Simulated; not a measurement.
# LuB2, r2SCANh: a self-consistent calculation at fixed positions

Program: an electronic-structure code (development build), plane waves with its own PAW datasets. The cell is a known structure type with other elements put in, at an estimated volume. It was generated, and needn't be a real material.

## Input

Lengths are in Å, energies in eV and positions fractional. Keys for the starting density, mixing and convergence are left out.

```yaml
crystal:
  lattice:
    - [1.603825, 2.777902, 0.0]
    - [-1.603825, 2.777902, 0.0]
    - [0.0, 0.0, 3.739007]
  atoms:
    - { symbol: Lu, position: [0.0, 0.0, 0.0] }
    - { symbol: B, position: [0.3333, 0.3334, 0.5] }
    - { symbol: B, position: [0.6666, 0.6667, 0.5] }
kpoints:
  mp_grid: { grid: [4, 4, 3], shift: [0, 0, 0] }
magnetization:
  spin_polarized: false
scf:
  occupations: { method: gaussian, width: 0.0101 }
hamiltonian:
  pseudopotentials: { kind: paw }
  xc: r2scanh
basis:
  ecutwfc: 500
```

## Result

The hybrid ran on the mesh above. Its free energy and density were then corrected to a 6×6×5 mesh, by adding the change that an r2SCAN run showed between the two meshes.

- Free energy: -15057.1860 eV per cell, -5019.0620 eV per atom (its zero depends on the PAW datasets)
- Valence electrons: 31
- k-points at the start of the run: 14
- Spin: not polarised

Electrons near each atom are the smooth valence density's integral over a sphere (radii in Å: Lu 1.40, B 1.15). The spheres may overlap, only waves up to 11 Å⁻¹ are summed, and the values aren't ionic charges.

| Atom | Electrons |
|---|---|
| Lu 1 | 23.20 |
| B 2 | 3.11 |
| B 3 | 3.11 |

Long-wave Fourier components of the smooth valence density, as its integral over the cell times exp(-iG·r), in electrons:

| h k l | d, Å | Re | Im |
|---|---|---|---|
| 0 0 1 | 3.739 | 15.6 | 0.00 |
| 1 0 0 | 2.778 | 15.1 | 0.00 |
| 0 1 0 | 2.778 | 15.1 | 0.00 |
| 1 1 0 | 2.778 | 15.1 | 0.00 |
| 1 0 1 | 2.230 | 14.7 | 0.00 |
| 1 0 -1 | 2.230 | 14.7 | 0.00 |
| 0 1 1 | 2.230 | 14.7 | 0.00 |
| 0 1 -1 | 2.230 | 14.7 | 0.00 |
| 1 1 1 | 2.230 | 14.7 | 0.00 |
| 1 1 -1 | 2.230 | 14.7 | 0.00 |
| 0 0 2 | 1.869 | 12.3 | 0.00 |
| 1 -1 0 | 1.604 | 9.65 | 0.00 |
| 2 1 0 | 1.604 | 9.65 | 0.00 |
| 1 2 0 | 1.604 | 9.65 | 0.00 |

This state isn't known to be the ground state.
